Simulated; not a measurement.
# ScTe, r2SCAN: a self-consistent calculation at fixed positions

Program: an electronic-structure code (development build), plane waves with its own PAW datasets. The cell is a known structure type with other elements put in, at an estimated volume. It was generated, and needn't be a real material.

## Input

Lengths are in Å, energies in eV and positions fractional. Keys for the starting density, mixing and convergence are left out.

```yaml
crystal:
  lattice:
    - [0.0, 3.038914, 3.038914]
    - [3.038914, 0.0, 3.038914]
    - [3.038914, 3.038914, 0.0]
  atoms:
    - { symbol: Sc, position: [0.5, 0.5, 0.5] }
    - { symbol: Te, position: [0.0, 0.0, 0.0] }
kpoints:
  mp_grid: { grid: [5, 5, 5], shift: [0.0, 0.0, 0.0] }
magnetization:
  spin_polarized: false
scf:
  occupations: { method: fermi_dirac }
  lower_state_search: "off"
hamiltonian:
  pseudopotentials: { kind: paw }
  xc: r2scan
basis:
  ecutwfc: 500
```

## Result

- Free energy: -9137.9134 eV per cell, -4568.9567 eV per atom (its zero depends on the PAW datasets)
- Energy extrapolated to zero smearing: -9137.8841 eV per cell
- Valence electrons: 27
- k-points at the start of the run: 10
- Spin: not polarised

Electrons near each atom are the smooth valence density's integral over a sphere (radii in Å: Sc 1.40, Te 1.40). The spheres may overlap, only waves up to 11 Å⁻¹ are summed, and the values aren't ionic charges.

| Atom | Electrons |
|---|---|
| Sc 1 | 9.36 |
| Te 2 | 14.25 |

Long-wave Fourier components of the smooth valence density, as the integral over the cell of the density times exp(-iG·r), in electrons:

| h k l | d, Å | Re | Im |
|---|---|---|---|
| 0 1 0 | 3.509 | 3.62 | 0.00 |
| 1 0 0 | 3.509 | 3.62 | 0.00 |
| 1 1 1 | 3.509 | 3.62 | 0.00 |
| 0 0 1 | 3.509 | 3.62 | 0.00 |
| 0 1 1 | 3.039 | 15.8 | 0.00 |
| 1 0 1 | 3.039 | 15.8 | 0.00 |
| 1 1 0 | 3.039 | 15.8 | 0.00 |
| 0 1 -1 | 2.149 | 11.1 | 0.00 |
| 1 0 -1 | 2.149 | 11.1 | 0.00 |
| 1 1 2 | 2.149 | 11.1 | 0.00 |
| 1 2 1 | 2.149 | 11.1 | 0.00 |
| 1 -1 0 | 2.149 | 11.1 | 0.00 |
| 2 1 1 | 2.149 | 11.1 | 0.00 |
| 0 2 1 | 1.833 | 1.61 | 0.00 |

This state isn't known to be the ground state.
